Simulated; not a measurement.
# Ni2Ag2O4, r2SCAN +U: a self-consistent calculation at fixed positions

Program: an electronic-structure code (development build), plane waves with its own PAW datasets. The cell matches entry 1509486 of the Crystallography Open Database, at 0.990 times its volume per atom.

## Input

Lengths are in Å, energies in eV and positions fractional. Keys for the starting density, mixing and convergence are left out.

```yaml
crystal:
  lattice:
    - [0.0, 1.69139819, 12.20738467]
    - [2.92957456, 0.0, 0.0]
    - [0.0, -1.69138823, 6.10369233]
  atoms:
    - { symbol: Ni, position: [0.0, 0.5, 0.5] }
    - { symbol: Ni, position: [0.5, 0.0, 0.5] }
    - { symbol: Ag, position: [0.0, 0.0, 0.0] }
    - { symbol: Ag, position: [0.5, 0.5, 0.0] }
    - { symbol: O, position: [0.1155, 0.0, 0.1155] }
    - { symbol: O, position: [0.6155, 0.5, 0.1155] }
    - { symbol: O, position: [0.3845, 0.5, 0.8845] }
    - { symbol: O, position: [0.8845, 0.0, 0.8845] }
kpoints:
  mp_grid: { grid: [4, 6, 7], shift: [0.5, 0.5, 0.5] }
magnetization:
  spin_polarized: true
scf:
  occupations: { method: fermi_dirac }
hamiltonian:
  pseudopotentials: { kind: paw }
  xc: r2scan
  hubbard:
    projectors: all-electron-ortho-atomic
    sites: [{ species: Ni, l: d, u_eff: 4.35 }]
basis:
  ecutwfc: 500
```

## Result

- Free energy: -29165.8487 eV per cell, -3645.7311 eV per atom (its zero depends on the PAW datasets)
- Energy extrapolated to zero smearing: -29165.8063 eV per cell
- Valence electrons: 98
- k-points at the start of the run: 42
- Spin: collinear
- Total spin moment of the cell: about 2.0 μB

Electrons near each atom are the smooth valence density's integral over a sphere (radii in Å: Ni 1.38, Ag 1.40, O 0.95). The spheres may overlap, only waves up to 11 Å⁻¹ are summed, and the values aren't ionic charges. The spin moments are the program's own, from other spheres that don't overlap.

| Atom | Electrons | Spin moment, μB |
|---|---|---|
| Ni 1 | 18.48 | 1.33 |
| Ni 2 | 18.48 | 1.33 |
| Ag 3 | 18.08 | -0.07 |
| Ag 4 | 18.08 | -0.07 |
| O 5 | 5.70 | -0.16 |
| O 6 | 5.70 | -0.16 |
| O 7 | 5.70 | -0.16 |
| O 8 | 5.70 | -0.16 |

Long-wave Fourier components of the smooth valence density, as its integral over the cell times exp(-iG·r), in electrons:

| h k l | d, Å | Re | Im |
|---|---|---|---|
| 2 0 1 | 6.104 | -11.9 | 0.00 |
| 4 0 2 | 3.052 | 46.3 | 0.00 |
| 0 0 1 | 2.513 | 8.87 | 0.00 |
| 1 1 0 | 2.513 | 8.88 | 0.00 |
| 1 -1 0 | 2.513 | 8.88 | 0.00 |
| 2 0 0 | 2.445 | 47.1 | 0.00 |
| 1 1 1 | 2.445 | 47.1 | 0.00 |
| 1 -1 1 | 2.445 | 47.1 | 0.00 |
| 3 1 1 | 2.219 | 28.4 | 0.00 |
| 3 -1 1 | 2.219 | 28.4 | 0.00 |
| 2 0 2 | 2.219 | 28.4 | 0.00 |
| 4 0 1 | 2.086 | -15.1 | 0.00 |
| 3 1 2 | 2.086 | -15.1 | 0.00 |
| 3 -1 2 | 2.086 | -15.1 | 0.00 |

This state isn't known to be the ground state.
